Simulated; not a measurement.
# Li2Si2H4O4, PBE: a self-consistent calculation at fixed positions

Program: an electronic-structure code (development build), plane waves with its own PAW datasets. The cell is a known structure type with other elements put in, at an estimated volume. It was generated, and needn't be a real material.

## Input

Lengths are in Å, energies in eV and positions fractional. Keys for the starting density, mixing and convergence are left out.

```yaml
crystal:
  lattice:
    - [0.0, 5.182875, 0.0]
    - [4.565257, -2.591437, 0.0]
    - [2.000726, 0.0, -6.064189]
  atoms:
    - { symbol: Li, position: [0.2503, 0.0, 0.0] }
    - { symbol: Li, position: [0.7497, 0.0, 0.0] }
    - { symbol: Si, position: [0.80832, 0.61664, 0.73192] }
    - { symbol: Si, position: [0.19168, 0.38336, 0.26808] }
    - { symbol: H, position: [0.663, 0.692, 0.581] }
    - { symbol: H, position: [0.971, 0.308, 0.419] }
    - { symbol: H, position: [0.337, 0.308, 0.419] }
    - { symbol: H, position: [0.029, 0.692, 0.581] }
    - { symbol: O, position: [0.9156, 0.8312, 0.8565] }
    - { symbol: O, position: [0.0844, 0.1688, 0.1435] }
    - { symbol: O, position: [0.6438, 0.2876, 0.8444] }
    - { symbol: O, position: [0.3562, 0.7124, 0.1556] }
kpoints:
  mp_grid: { grid: [4, 4, 3], shift: [0.0, 0.5, 0.0] }
magnetization:
  spin_polarized: false
scf:
  occupations: { method: gaussian, width: 0.0903 }
  lower_state_search: "off"
hamiltonian:
  pseudopotentials: { kind: paw }
  xc: pbe
basis:
  ecutwfc: 420
```

## Result

- Free energy: -4011.9169 eV per cell, -334.3264 eV per atom (its zero depends on the PAW datasets)
- Energy extrapolated to zero smearing: -4011.9079 eV per cell
- Valence electrons: 42
- k-points at the start of the run: 16
- Spin: not polarised

Electrons near each atom are the smooth valence density's integral over a sphere (radii in Å: Li 1.40, Si 1.40, H 0.66, O 0.95). The spheres may overlap, only waves up to 11 Å⁻¹ are summed, and the values aren't ionic charges.

| Atom | Electrons |
|---|---|
| Li 1 | 4.06 |
| Li 2 | 4.06 |
| Si 3 | 7.94 |
| Si 4 | 7.94 |
| H 5 | 0.78 |
| H 6 | 0.78 |
| H 7 | 0.78 |
| H 8 | 0.78 |
| O 9 | 5.92 |
| O 10 | 5.92 |
| O 11 | 5.92 |
| O 12 | 5.92 |

Long-wave Fourier components of the smooth valence density, as its integral over the cell times exp(-iG·r), in electrons:

| h k l | d, Å | Re | Im |
|---|---|---|---|
| 0 0 1 | 6.064 | 14.7 | 0.00 |
| 1 -1 0 | 4.449 | 4.93 | 0.00 |
| 1 0 0 | 4.449 | 4.93 | 0.00 |
| 0 1 0 | 4.335 | 3.10 | 0.00 |
| 0 1 1 | 4.205 | 4.89 | 0.00 |
| 1 -1 -1 | 3.898 | -13.5 | 0.00 |
| 1 0 1 | 3.898 | -13.5 | 0.00 |
| 1 0 -1 | 3.340 | 14.2 | 0.00 |
| 1 -1 1 | 3.340 | 14.2 | 0.00 |
| 0 1 -1 | 3.097 | 8.19 | 0.00 |
| 0 0 2 | 3.032 | -2.33 | 0.00 |
| 0 1 2 | 2.958 | 7.42 | 0.00 |
| 1 0 2 | 2.717 | -9.13 | 0.00 |
| 1 -1 -2 | 2.717 | -9.13 | 0.00 |

This state isn't known to be the ground state.
